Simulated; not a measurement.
# Mo2Cl10Br, r2SCAN: a self-consistent calculation at fixed positions

Program: an electronic-structure code (development build), plane waves with its own PAW datasets. The cell is a crystal's, with a point defect. It was generated, and needn't be a real material.

## Input

Lengths are in Å, energies in eV and positions fractional. Keys for the starting density, mixing and convergence are left out.

```yaml
crystal:
  lattice:
    - [4.016369, -0.686041, 5.476221]
    - [-2.802525, 8.704042, 0.170677]
    - [-3.128947, -0.927361, 5.535058]
  atoms:
    - { symbol: Mo, position: [0.710775, 0.718282, 0.905785] }
    - { symbol: Mo, position: [0.284557, 0.28339, 0.107125] }
    - { symbol: Cl, position: [0.311109, 0.546618, 0.242917] }
    - { symbol: Cl, position: [0.6884, 0.454359, 0.762378] }
    - { symbol: Cl, position: [0.85962, 0.64194, 0.12409] }
    - { symbol: Cl, position: [0.127069, 0.355923, 0.87671] }
    - { symbol: Cl, position: [0.506641, 0.735807, 0.688325] }
    - { symbol: Cl, position: [0.49987, 0.259934, 0.305328] }
    - { symbol: Cl, position: [0.076952, 0.839417, 0.563172] }
    - { symbol: Cl, position: [0.926902, 0.160813, 0.426931] }
    - { symbol: Cl, position: [0.686694, 0.931041, 0.063058] }
    - { symbol: Cl, position: [0.311948, 0.065035, 0.933802] }
    - { symbol: Br, position: [0.219107, 0.773709, 0.12564] }
kpoints:
  mp_grid: { grid: [3, 2, 3], shift: [0.0, 0.0, 0.0] }
magnetization:
  spin_polarized: false
scf:
  occupations: { method: fermi_dirac }
  lower_state_search: "off"
hamiltonian:
  pseudopotentials: { kind: paw }
  xc: r2scan
basis:
  ecutwfc: 500
```

## Result

- Free energy: -23571.2726 eV per cell, -1813.1748 eV per atom (its zero depends on the PAW datasets)
- Energy extrapolated to zero smearing: -23571.1348 eV per cell
- Valence electrons: 105
- k-points at the start of the run: 10
- Spin: not polarised

Electrons near each atom are the smooth valence density's integral over a sphere (radii in Å: Mo 1.40, Cl 1.28, Br 1.40). The spheres may overlap, only waves up to 11 Å⁻¹ are summed, and the values aren't ionic charges.

| Atom | Electrons |
|---|---|
| Mo 1 | 12.53 |
| Mo 2 | 12.37 |
| Cl 3 | 6.22 |
| Cl 4 | 6.18 |
| Cl 5 | 6.27 |
| Cl 6 | 6.18 |
| Cl 7 | 6.20 |
| Cl 8 | 6.17 |
| Cl 9 | 6.14 |
| Cl 10 | 6.15 |
| Cl 11 | 6.24 |
| Cl 12 | 6.18 |
| Br 13 | 6.04 |

Long-wave Fourier components of the smooth valence density, as its integral over the cell times exp(-iG·r), in electrons:

| h k l | d, Å | Re | Im |
|---|---|---|---|
| 0 1 0 | 8.720 | -6.96 | 6.22 |
| 1 0 0 | 5.911 | -6.56 | -4.94 |
| 1 -1 0 | 5.763 | 23.3 | -1.31 |
| 0 0 1 | 5.762 | 26.9 | -4.73 |
| 1 0 1 | 5.522 | -22.5 | -3.43 |
| 0 1 1 | 5.196 | -16.8 | 3.20 |
| 1 -1 1 | 4.968 | 14.7 | 1.72 |
| 0 1 -1 | 4.494 | 7.49 | 3.92 |
| 1 1 1 | 4.412 | -9.74 | -3.41 |
| 0 2 0 | 4.360 | -24.1 | 1.44 |
| 1 1 0 | 4.326 | -15.4 | -0.79 |
| 1 -2 0 | 4.155 | -5.94 | 2.99 |
| 0 2 1 | 3.773 | -10.3 | 4.44 |
| 1 -2 1 | 3.662 | 11.4 | 3.53 |

This state isn't known to be the ground state.
